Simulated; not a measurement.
# Rh4Ho2Ge4, PBE: a self-consistent calculation at fixed positions

Program: an electronic-structure code (development build), plane waves with its own PAW datasets. The cell is disordered. It was generated, and needn't be a real material.

## Input

Lengths are in Å, energies in eV and positions fractional. Keys for the starting density, mixing and convergence are left out.

```yaml
crystal:
  lattice:
    - [6.830866, -0.001057, 0.438925]
    - [-0.253941, 4.557029, 0.164449]
    - [-0.732288, -0.129758, 6.056204]
  atoms:
    - { symbol: Rh, position: [0.089344, 0.060921, 0.926564] }
    - { symbol: Rh, position: [0.865141, 0.827065, 0.601044] }
    - { symbol: Rh, position: [0.046241, 0.347967, 0.551409] }
    - { symbol: Rh, position: [0.208516, 0.939599, 0.334943] }
    - { symbol: Ho, position: [0.459843, 0.456672, 0.463378] }
    - { symbol: Ho, position: [0.412687, 0.670939, 0.956827] }
    - { symbol: Ge, position: [0.763882, 0.689024, 0.218779] }
    - { symbol: Ge, position: [0.985079, 0.549429, 0.970296] }
    - { symbol: Ge, position: [0.743281, 0.266578, 0.767377] }
    - { symbol: Ge, position: [0.742149, 0.187406, 0.150236] }
kpoints:
  mp_grid: { grid: [3, 4, 3], shift: [0.5, 0.5, 0.0] }
magnetization:
  spin_polarized: false
scf:
  occupations: { method: fermi_dirac }
  lower_state_search: "off"
hamiltonian:
  pseudopotentials: { kind: paw }
  xc: pbe
basis:
  ecutwfc: 420
```

## Result

- Free energy: -65424.1014 eV per cell, -6542.4101 eV per atom (its zero depends on the PAW datasets)
- Energy extrapolated to zero smearing: -65423.3504 eV per cell
- Valence electrons: 166
- k-points at the start of the run: 18
- Spin: not polarised

Electrons near each atom are the smooth valence density's integral over a sphere (radii in Å: Rh 1.40, Ho 1.40, Ge 1.40). The spheres may overlap, only waves up to 11 Å⁻¹ are summed, and the values aren't ionic charges.

| Atom | Electrons |
|---|---|
| Rh 1 | 16.43 |
| Rh 2 | 16.37 |
| Rh 3 | 16.27 |
| Rh 4 | 16.08 |
| Ho 5 | 19.08 |
| Ho 6 | 18.98 |
| Ge 7 | 13.47 |
| Ge 8 | 13.51 |
| Ge 9 | 13.38 |
| Ge 10 | 13.27 |

Long-wave Fourier components of the smooth valence density, as its integral over the cell times exp(-iG·r), in electrons:

| h k l | d, Å | Re | Im |
|---|---|---|---|
| 1 0 0 | 6.825 | 20.3 | 8.96 |
| 0 0 1 | 6.091 | 2.64 | 0.47 |
| 1 0 -1 | 4.674 | 4.78 | -10.3 |
| 0 1 0 | 4.560 | -12.4 | 3.24 |
| 1 0 1 | 4.425 | -0.55 | 15.3 |
| 1 -1 0 | 3.886 | 12.9 | 2.24 |
| 1 1 0 | 3.703 | 26.7 | -13.1 |
| 0 1 1 | 3.683 | 15.4 | 4.83 |
| 0 1 -1 | 3.619 | -4.59 | 13.9 |
| 2 0 0 | 3.412 | 2.03 | 10.6 |
| 1 -1 -1 | 3.348 | -9.38 | 11.7 |
| 1 -1 1 | 3.209 | -37.1 | 2.22 |
| 1 1 -1 | 3.186 | 12.5 | -17.9 |
| 1 1 1 | 3.143 | 5.33 | -12.4 |

This state isn't known to be the ground state.
